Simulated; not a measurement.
# Ca8Sn4, PBE: a self-consistent calculation at fixed positions

Program: an electronic-structure code (development build), plane waves with its own PAW datasets. The cell is a known structure type with other elements put in, then strained and with its atoms displaced. It was generated, and needn't be a real material.

## Input

Lengths are in Å, energies in eV and positions fractional. Keys for the starting density, mixing and convergence are left out.

```yaml
crystal:
  lattice:
    - [8.574412, -0.049495, 0.091938]
    - [-0.029344, 4.854241, 0.042173]
    - [0.102232, 0.079096, 9.311111]
  atoms:
    - { symbol: Ca, position: [0.638723, 0.236565, 0.063884] }
    - { symbol: Ca, position: [0.84878, 0.755072, 0.577715] }
    - { symbol: Ca, position: [0.147448, 0.250129, 0.43998] }
    - { symbol: Ca, position: [0.346632, 0.738995, 0.939305] }
    - { symbol: Ca, position: [0.526034, 0.255984, 0.685707] }
    - { symbol: Ca, position: [0.974373, 0.747212, 0.191977] }
    - { symbol: Ca, position: [0.013783, 0.221503, 0.818692] }
    - { symbol: Ca, position: [0.489497, 0.778182, 0.316168] }
    - { symbol: Sn, position: [0.262905, 0.227585, 0.104642] }
    - { symbol: Sn, position: [0.217252, 0.763178, 0.607631] }
    - { symbol: Sn, position: [0.779597, 0.225487, 0.369317] }
    - { symbol: Sn, position: [0.71783, 0.764244, 0.870164] }
kpoints:
  mp_grid: { grid: [2, 4, 2], shift: [0.0, 0.5, 0.0] }
magnetization:
  spin_polarized: false
scf:
  occupations: { method: fermi_dirac, width: 0.0115 }
  lower_state_search: "off"
hamiltonian:
  pseudopotentials: { kind: paw }
  xc: pbe
basis:
  ecutwfc: 420
```

## Result

- Free energy: -38638.6254 eV per cell, -3219.8854 eV per atom (its zero depends on the PAW datasets)
- Energy extrapolated to zero smearing: -38638.6254 eV per cell
- Valence electrons: 136
- k-points at the start of the run: 8
- Spin: not polarised

Electrons near each atom are the smooth valence density's integral over a sphere (radii in Å: Ca 1.40, Sn 1.40). The spheres may overlap, only waves up to 11 Å⁻¹ are summed, and the values aren't ionic charges.

| Atom | Electrons |
|---|---|
| Ca 1 | 8.48 |
| Ca 2 | 8.50 |
| Ca 3 | 8.50 |
| Ca 4 | 8.50 |
| Ca 5 | 8.33 |
| Ca 6 | 8.33 |
| Ca 7 | 8.34 |
| Ca 8 | 8.33 |
| Sn 9 | 12.36 |
| Sn 10 | 12.36 |
| Sn 11 | 12.35 |
| Sn 12 | 12.38 |

Long-wave Fourier components of the smooth valence density, as its integral over the cell times exp(-iG·r), in electrons:

| h k l | d, Å | Re | Im |
|---|---|---|---|
| 0 0 1 | 9.308 | 0.33 | 0.71 |
| 1 0 0 | 8.572 | 1.11 | 0.96 |
| 1 0 1 | 6.376 | -11.8 | -1.34 |
| 1 0 -1 | 6.238 | -11.1 | -0.10 |
| 0 1 0 | 4.853 | 7.91 | 0.19 |
| 0 0 2 | 4.654 | 3.42 | 0.11 |
| 0 1 1 | 4.335 | -13.9 | -3.52 |
| 2 0 0 | 4.286 | -20.5 | -3.64 |
| 0 1 -1 | 4.273 | 13.8 | -0.91 |
| 1 -1 0 | 4.246 | 0.86 | 1.55 |
| 1 1 0 | 4.202 | -0.18 | 0.42 |
| 1 0 2 | 4.128 | -22.3 | -9.37 |
| 1 0 -2 | 4.053 | 20.8 | -7.45 |
| 2 0 1 | 3.926 | 4.22 | -0.39 |

This state isn't known to be the ground state.
